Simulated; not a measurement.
# Sn, PBE: a self-consistent calculation at fixed positions

Program: an electronic-structure code (development build), plane waves with its own PAW datasets. The system is an isolated atom, molecule or cluster in a periodic box.

## Input

Lengths are in Å, energies in eV and positions fractional. Keys for the starting density, mixing and convergence are left out.

```yaml
crystal:
  lattice:
    - [11.425117, 0.0, 0.0]
    - [0.0, 9.091929, 0.0]
    - [0.0, 0.0, 11.269774]
  atoms:
    - { symbol: Sn, position: [0.786492, 0.402079, 0.271117] }
kpoints:
  mp_grid: { grid: [1, 1, 1], shift: [0.0, 0.0, 0.0] }
magnetization:
  spin_polarized: false
scf:
  occupations: { method: fermi_dirac }
  lower_state_search: "off"
hamiltonian:
  pseudopotentials: { kind: paw }
  xc: pbe
basis:
  ecutwfc: 420
```

## Result

- Free energy: -6020.7619 eV per cell, -6020.7619 eV per atom (its zero depends on the PAW datasets)
- Energy extrapolated to zero smearing: -6020.5710 eV per cell
- Valence electrons: 14
- k-points at the start of the run: 1
- Spin: not polarised

Electrons near each atom are the smooth valence density's integral over a sphere (radii in Å: Sn 1.40). The spheres may overlap, only waves up to 11 Å⁻¹ are summed, and the values aren't ionic charges.

| Atom | Electrons |
|---|---|
| Sn 1 | 11.96 |

Long-wave Fourier components of the smooth valence density, as its integral over the cell times exp(-iG·r), in electrons:

| h k l | d, Å | Re | Im |
|---|---|---|---|
| 1 0 0 | 11.425 | 3.02 | 13.0 |
| 0 0 1 | 11.270 | -1.76 | -13.2 |
| 0 1 0 | 9.092 | -10.6 | -7.47 |
| 1 0 1 | 8.023 | 11.8 | -4.48 |
| 1 0 -1 | 8.023 | -12.6 | 1.22 |
| 1 1 0 | 7.114 | 4.65 | -11.4 |
| 1 -1 0 | 7.114 | -9.24 | -8.21 |
| 0 1 1 | 7.076 | -5.73 | 10.9 |
| 0 1 -1 | 7.076 | 8.40 | -9.05 |
| 1 1 1 | 6.016 | -11.4 | -2.96 |
| 1 1 -1 | 6.016 | 10.3 | 5.85 |
| 1 -1 1 | 6.016 | -6.61 | 9.79 |
| 1 -1 -1 | 6.016 | 8.95 | -7.72 |
| 2 0 0 | 5.713 | -10.4 | 5.14 |

This state isn't known to be the ground state.
